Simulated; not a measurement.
# TlRb, r2SCANh: a self-consistent calculation at fixed positions

Program: an electronic-structure code (development build), plane waves with its own PAW datasets. The cell is a known structure type with other elements put in, then strained and with its atoms displaced. It was generated, and needn't be a real material.

## Input

Lengths are in Å, energies in eV and positions fractional. Keys for the starting density, mixing and convergence are left out.

```yaml
crystal:
  lattice:
    - [4.261232, -0.085266, 0.115996]
    - [-0.085266, 3.971496, -0.044542]
    - [0.115996, -0.044542, 4.21255]
  atoms:
    - { symbol: Tl, position: [0.473195, 0.449316, 0.548517] }
    - { symbol: Rb, position: [0.012946, 0.051541, 0.046489] }
kpoints:
  mp_grid: { grid: [3, 3, 3], shift: [0, 0, 0] }
magnetization:
  spin_polarized: false
scf:
  occupations: { method: gaussian, width: 0.0451 }
hamiltonian:
  pseudopotentials: { kind: paw }
  xc: r2scanh
basis:
  ecutwfc: 500
```

## Result

The hybrid ran on the mesh above. Its free energy and density were then corrected to a 4×5×4 mesh, by adding the change that an r2SCAN run showed between the two meshes.

- Free energy: -14734.9799 eV per cell, -7367.4899 eV per atom (its zero depends on the PAW datasets)
- Valence electrons: 22
- k-points at the start of the run: 14
- Spin: not polarised

Electrons near each atom are the smooth valence density's integral over a sphere (radii in Å: Tl 1.40, Rb 1.40). The spheres may overlap, only waves up to 11 Å⁻¹ are summed, and the values aren't ionic charges.

| Atom | Electrons |
|---|---|
| Tl 1 | 11.28 |
| Rb 2 | 7.52 |

Long-wave Fourier components of the smooth valence density, as its integral over the cell times exp(-iG·r), in electrons:

| h k l | d, Å | Re | Im |
|---|---|---|---|
| 1 0 0 | 4.254 | -3.37 | -2.03 |
| 0 0 1 | 4.207 | -3.29 | 1.11 |
| 0 1 0 | 3.968 | -3.13 | -4.52 |
| 1 0 1 | 3.075 | 11.0 | -2.50 |
| 1 -1 0 | 2.962 | 10.6 | -0.03 |
| 0 1 -1 | 2.916 | 9.38 | 3.77 |
| 1 0 -1 | 2.914 | 9.88 | 3.91 |
| 0 1 1 | 2.858 | 9.70 | -2.15 |
| 1 1 0 | 2.845 | 9.28 | 1.55 |
| 1 -1 1 | 2.485 | -1.68 | 2.22 |
| 1 1 1 | 2.381 | -2.79 | -2.82 |
| 1 -1 -1 | 2.364 | -2.53 | 0.68 |
| 1 1 -1 | 2.333 | -0.71 | -3.87 |
| 2 0 0 | 2.127 | 6.22 | 1.07 |

This state isn't known to be the ground state.
